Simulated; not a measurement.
# Fe2Sn2Ru4, a composed functional: a self-consistent calculation at fixed positions

Program: an electronic-structure code (development build), plane waves with its own PAW datasets. The cell is strained, with displaced atoms. It was generated, and needn't be a real material.

## Input

Lengths are in Å, energies in eV and positions fractional. Keys for the starting density, mixing and convergence are left out.

```yaml
crystal:
  lattice:
    - [-3.09194, 6.38935, 3.036893]
    - [3.195351, -0.080051, 3.300406]
    - [3.066898, 3.157954, 0.048401]
  atoms:
    - { symbol: Fe, position: [0.980335, 0.020012, 0.030642] }
    - { symbol: Fe, position: [0.485109, 0.555054, 0.978894] }
    - { symbol: Sn, position: [0.259098, 0.766573, 0.497182] }
    - { symbol: Sn, position: [0.782652, 0.281748, 0.490999] }
    - { symbol: Ru, position: [0.107447, 0.311394, 0.276866] }
    - { symbol: Ru, position: [0.630244, 0.943869, 0.225442] }
    - { symbol: Ru, position: [0.384982, 0.106141, 0.777497] }
    - { symbol: Ru, position: [0.888515, 0.603313, 0.762928] }
kpoints:
  mp_grid: { grid: [3, 5, 5], shift: [0.0, 0.0, 0.5] }
magnetization:
  spin_polarized: false
scf:
  occupations: { method: fermi_dirac }
  lower_state_search: "off"
hamiltonian:
  pseudopotentials: { kind: paw }
  xc: { exchange: r2scan, correlation: pbe }
basis:
  ecutwfc: 500
```

## Result

- Free energy: -44602.5268 eV per cell, -5575.3158 eV per atom (its zero depends on the PAW datasets)
- Energy extrapolated to zero smearing: -44602.3920 eV per cell
- Valence electrons: 124
- k-points at the start of the run: 38
- Spin: not polarised

Electrons near each atom are the smooth valence density's integral over a sphere (radii in Å: Fe 1.40, Sn 1.40, Ru 1.40). The spheres may overlap, only waves up to 11 Å⁻¹ are summed, and the values aren't ionic charges.

| Atom | Electrons |
|---|---|
| Fe 1 | 15.72 |
| Fe 2 | 15.49 |
| Sn 3 | 12.49 |
| Sn 4 | 12.68 |
| Ru 5 | 15.29 |
| Ru 6 | 15.11 |
| Ru 7 | 15.09 |
| Ru 8 | 15.21 |

Long-wave Fourier components of the smooth valence density, as the integral over the cell of the density times exp(-iG·r), in electrons:

| h k l | d, Å | Re | Im |
|---|---|---|---|
| 1 0 0 | 7.174 | 3.42 | 1.50 |
| 0 1 0 | 3.952 | 6.28 | -4.18 |
| 1 0 1 | 3.825 | -2.99 | -2.69 |
| 1 -1 0 | 3.791 | -1.25 | 7.29 |
| 0 1 1 | 3.786 | -3.15 | -6.31 |
| 1 1 1 | 3.667 | 4.64 | -0.49 |
| 0 0 1 | 3.589 | 8.71 | -1.36 |
| 2 0 0 | 3.587 | 11.6 | 10.2 |
| 1 1 0 | 3.206 | 1.23 | -9.37 |
| 2 0 1 | 3.195 | -0.39 | 4.71 |
| 1 -1 -1 | 3.101 | -0.99 | 8.55 |
| 2 -1 0 | 2.962 | 2.66 | -5.02 |
| 2 1 1 | 2.913 | -7.59 | 5.79 |
| 1 0 -1 | 2.820 | -5.82 | 6.18 |

This state isn't known to be the ground state. Spin polarisation was switched off, and a magnetic state may lie much lower.
